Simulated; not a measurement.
# CuF, a composed functional: a self-consistent calculation at fixed positions

Program: an electronic-structure code (development build), plane waves with its own PAW datasets. The cell is a known structure type with other elements put in, at an estimated volume. It was generated, and needn't be a real material.

## Input

Lengths are in Å, energies in eV and positions fractional. Keys for the starting density, mixing and convergence are left out.

```yaml
crystal:
  lattice:
    - [0.0, 2.08436055, 2.08436055]
    - [2.08436055, 0.0, 2.08436055]
    - [2.08436055, 2.08436055, 0.0]
  atoms:
    - { symbol: Cu, position: [0.0, 0.0, 0.0], spin: 1.0 }
    - { symbol: F, position: [0.5, 0.5, 0.5] }
kpoints:
  mp_grid: { grid: [5, 5, 5], shift: [0, 0, 0] }
magnetization:
  spin_polarized: true
scf:
  occupations: { method: fermi_dirac, width: 0.0454 }
hamiltonian:
  pseudopotentials: { kind: paw }
  xc: { preset: r2scan0, exx: 0.348 }
basis:
  ecutwfc: 500
```

## Result

The hybrid ran on the mesh above. Its free energy and density were then corrected to a 7×7×7 mesh, by adding the change that an r2SCAN run showed between the two meshes.

- Free energy: -7436.5832 eV per cell, -3718.2916 eV per atom (its zero depends on the PAW datasets)
- Valence electrons: 26
- k-points at the start of the run: 10
- Spin: collinear, with every site's spin moment under 0.01 μB

Electrons near each atom are the smooth valence density's integral over a sphere (radii in Å: Cu 1.40, F 0.96). The spheres may overlap, only waves up to 11 Å⁻¹ are summed, and the values aren't ionic charges.

| Atom | Electrons |
|---|---|
| Cu 1 | 18.82 |
| F 2 | 6.84 |

Long-wave Fourier components of the smooth valence density, as the integral over the cell of the density times exp(-iG·r), in electrons:

| h k l | d, Å | Re | Im |
|---|---|---|---|
| 0 0 1 | 2.407 | 8.44 | 0.00 |
| 0 1 0 | 2.407 | 8.44 | 0.00 |
| 1 0 0 | 2.407 | 8.44 | 0.00 |
| 1 1 1 | 2.407 | 8.44 | 0.00 |
| 0 1 1 | 2.084 | 16.2 | 0.00 |
| 1 0 1 | 2.084 | 16.2 | 0.00 |
| 1 1 0 | 2.084 | 16.2 | 0.00 |
| 1 2 1 | 1.474 | 11.2 | 0.00 |
| 2 1 1 | 1.474 | 11.2 | 0.00 |
| 0 1 -1 | 1.474 | 11.2 | 0.00 |
| 1 0 -1 | 1.474 | 11.2 | 0.00 |
| 1 1 2 | 1.474 | 11.2 | 0.00 |
| 1 -1 0 | 1.474 | 11.2 | 0.00 |
| 0 1 2 | 1.257 | 5.06 | 0.00 |

This state isn't known to be the ground state.
